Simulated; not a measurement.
# Zn2Pd2, PBE: a self-consistent calculation at fixed positions

Program: an electronic-structure code (development build), plane waves with its own PAW datasets. The cell matches entry 1538775 of the Crystallography Open Database, at 1.006 times its volume per atom.

## Input

Lengths are in Å, energies in eV and positions fractional. Keys for the starting density, mixing and convergence are left out.

```yaml
crystal:
  lattice:
    - [4.107465, 0.0, 0.0]
    - [0.0, 4.107465, 0.0]
    - [0.0, 0.0, 3.352092]
  atoms:
    - { symbol: Zn, position: [0.0, 0.5, 0.5] }
    - { symbol: Zn, position: [0.5, 0.0, 0.5] }
    - { symbol: Pd, position: [0.0, 0.0, 0.0] }
    - { symbol: Pd, position: [0.5, 0.5, 0.0] }
kpoints:
  mp_grid: { grid: [5, 5, 5], shift: [0.0, 0.0, 0.0] }
magnetization:
  spin_polarized: false
scf:
  occupations: { method: fermi_dirac }
  lower_state_search: "off"
hamiltonian:
  pseudopotentials: { kind: paw }
  xc: pbe
basis:
  ecutwfc: 420
```

## Result

- Free energy: -20585.9585 eV per cell, -5146.4896 eV per atom (its zero depends on the PAW datasets)
- Energy extrapolated to zero smearing: -20585.9373 eV per cell
- Valence electrons: 60
- k-points at the start of the run: 18
- Spin: not polarised

Electrons near each atom are the smooth valence density's integral over a sphere (radii in Å: Zn 1.40, Pd 1.40). The spheres may overlap, only waves up to 11 Å⁻¹ are summed, and the values aren't ionic charges.

| Atom | Electrons |
|---|---|
| Zn 1 | 11.44 |
| Zn 2 | 11.44 |
| Pd 3 | 17.46 |
| Pd 4 | 17.46 |

Long-wave Fourier components of the smooth valence density, as its integral over the cell times exp(-iG·r), in electrons:

| h k l | d, Å | Re | Im |
|---|---|---|---|
| 0 0 1 | 3.352 | 7.43 | 0.00 |
| 1 1 0 | 2.904 | 6.13 | 0.00 |
| 1 -1 0 | 2.904 | 6.13 | 0.00 |
| 1 1 1 | 2.195 | 30.5 | 0.00 |
| 1 1 -1 | 2.195 | 30.5 | 0.00 |
| 1 -1 1 | 2.195 | 30.5 | 0.00 |
| 1 -1 -1 | 2.195 | 30.5 | 0.00 |
| 0 2 0 | 2.054 | 28.4 | 0.00 |
| 2 0 0 | 2.054 | 28.4 | 0.00 |
| 0 2 1 | 1.751 | 0.48 | 0.00 |
| 0 2 -1 | 1.751 | 0.48 | 0.00 |
| 2 0 1 | 1.751 | 0.48 | 0.00 |
| 2 0 -1 | 1.751 | 0.48 | 0.00 |
| 0 0 2 | 1.676 | 21.7 | 0.00 |

This state isn't known to be the ground state.
